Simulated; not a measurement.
# Br6Cs2Pt, r2SCAN: a self-consistent calculation at fixed positions

Program: an electronic-structure code (development build), plane waves with its own PAW datasets. The cell is a known structure type with other elements put in, at an estimated volume. It was generated, and needn't be a real material.

## Input

Lengths are in Å, energies in eV and positions fractional. Keys for the starting density, mixing and convergence are left out.

```yaml
crystal:
  lattice:
    - [0.0, 5.142348, 5.142348]
    - [5.142348, 0.0, 5.142348]
    - [5.142348, 5.142348, 0.0]
  atoms:
    - { symbol: Br, position: [0.2392, 0.2392, 0.7608] }
    - { symbol: Br, position: [0.7608, 0.7608, 0.2392] }
    - { symbol: Br, position: [0.7608, 0.2392, 0.2392] }
    - { symbol: Br, position: [0.2392, 0.7608, 0.7608] }
    - { symbol: Br, position: [0.2392, 0.7608, 0.2392] }
    - { symbol: Br, position: [0.7608, 0.2392, 0.7608] }
    - { symbol: Cs, position: [0.25, 0.25, 0.25] }
    - { symbol: Cs, position: [0.75, 0.75, 0.75] }
    - { symbol: Pt, position: [0.0, 0.0, 0.0] }
kpoints:
  mp_grid: { grid: [3, 3, 3], shift: [0.0, 0.0, 0.0] }
magnetization:
  spin_polarized: false
scf:
  occupations: { method: fermi_dirac }
  lower_state_search: "off"
hamiltonian:
  pseudopotentials: { kind: paw }
  xc: r2scan
basis:
  ecutwfc: 500
```

## Result

- Free energy: -40676.5864 eV per cell, -4519.6207 eV per atom (its zero depends on the PAW datasets)
- Energy extrapolated to zero smearing: -40676.5863 eV per cell
- Valence electrons: 78
- k-points at the start of the run: 4
- Spin: not polarised

Electrons near each atom are the smooth valence density's integral over a sphere (radii in Å: Br 1.40, Cs 1.40, Pt 1.40). The spheres may overlap, only waves up to 11 Å⁻¹ are summed, and the values aren't ionic charges.

| Atom | Electrons |
|---|---|
| Br 1 | 6.14 |
| Br 2 | 6.14 |
| Br 3 | 6.14 |
| Br 4 | 6.14 |
| Br 5 | 6.14 |
| Br 6 | 6.14 |
| Cs 7 | 6.70 |
| Cs 8 | 6.70 |
| Pt 9 | 17.10 |

Long-wave Fourier components of the smooth valence density, as its integral over the cell times exp(-iG·r), in electrons:

| h k l | d, Å | Re | Im |
|---|---|---|---|
| 0 0 1 | 5.938 | 17.8 | 0.00 |
| 0 1 0 | 5.938 | 17.8 | 0.00 |
| 1 0 0 | 5.938 | 17.8 | 0.00 |
| 1 1 1 | 5.938 | 17.8 | 0.00 |
| 0 1 1 | 5.142 | 13.3 | 0.00 |
| 1 0 1 | 5.142 | 13.3 | 0.00 |
| 1 1 0 | 5.142 | 13.3 | 0.00 |
| 0 1 -1 | 3.636 | 13.0 | 0.00 |
| 1 0 -1 | 3.636 | 13.0 | 0.00 |
| 1 1 2 | 3.636 | 13.0 | 0.00 |
| 1 2 1 | 3.636 | 13.0 | 0.00 |
| 1 -1 0 | 3.636 | 13.0 | 0.00 |
| 2 1 1 | 3.636 | 13.0 | 0.00 |
| 0 1 2 | 3.101 | 10.7 | 0.00 |

This state isn't known to be the ground state.
